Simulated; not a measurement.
# Fe2Rh2Er, PBE: a self-consistent calculation at fixed positions

Program: an electronic-structure code (development build), plane waves with its own PAW datasets. The cell is a known structure type with other elements put in, then strained and with its atoms displaced. It was generated, and needn't be a real material.

## Input

Lengths are in Å, energies in eV and positions fractional. Keys for the starting density, mixing and convergence are left out.

```yaml
crystal:
  lattice:
    - [0.001642, 3.780926, -0.026284]
    - [3.805683, 0.001642, -0.000235]
    - [1.903975, 1.926292, -5.065397]
  atoms:
    - { symbol: Fe, position: [0.761344, 0.254531, 0.50175] }
    - { symbol: Fe, position: [0.243736, 0.753871, 0.504331] }
    - { symbol: Rh, position: [0.370883, 0.375651, 0.246217] }
    - { symbol: Rh, position: [0.615351, 0.624494, 0.745793] }
    - { symbol: Er, position: [0.000642, 0.997683, 0.002957] }
kpoints:
  mp_grid: { grid: [5, 5, 4], shift: [0.0, 0.0, 0.0] }
magnetization:
  spin_polarized: false
scf:
  occupations: { method: fermi_dirac }
  lower_state_search: "off"
hamiltonian:
  pseudopotentials: { kind: paw }
  xc: pbe
basis:
  ecutwfc: 420
```

## Result

- Free energy: -33851.6414 eV per cell, -6770.3283 eV per atom (its zero depends on the PAW datasets)
- Energy extrapolated to zero smearing: -33851.2867 eV per cell
- Valence electrons: 88
- k-points at the start of the run: 51
- Spin: not polarised

Electrons near each atom are the smooth valence density's integral over a sphere (radii in Å: Fe 1.40, Rh 1.40, Er 1.40). The spheres may overlap, only waves up to 11 Å⁻¹ are summed, and the values aren't ionic charges.

| Atom | Electrons |
|---|---|
| Fe 1 | 16.53 |
| Fe 2 | 16.52 |
| Rh 3 | 16.79 |
| Rh 4 | 16.86 |
| Er 5 | 20.15 |

Long-wave Fourier components of the smooth valence density, as its integral over the cell times exp(-iG·r), in electrons:

| h k l | d, Å | Re | Im |
|---|---|---|---|
| 0 0 1 | 5.052 | -9.59 | 0.19 |
| 0 1 1 | 3.562 | -1.10 | -0.47 |
| 0 1 0 | 3.561 | -1.16 | 0.24 |
| 1 0 1 | 3.557 | -1.86 | -1.47 |
| 1 0 0 | 3.525 | 0.08 | -0.84 |
| 1 1 1 | 2.683 | 11.3 | 2.53 |
| 1 -1 0 | 2.681 | 11.3 | 0.37 |
| 1 0 2 | 2.532 | 26.7 | 0.65 |
| 0 0 2 | 2.526 | 15.2 | -2.18 |
| 0 1 2 | 2.522 | 25.9 | 0.33 |
| 0 1 -1 | 2.522 | 25.8 | 0.08 |
| 1 0 -1 | 2.498 | 23.9 | 0.39 |
| 1 1 2 | 2.380 | 31.2 | -1.94 |
| 1 -1 1 | 2.378 | 31.4 | -0.65 |

This state isn't known to be the ground state.
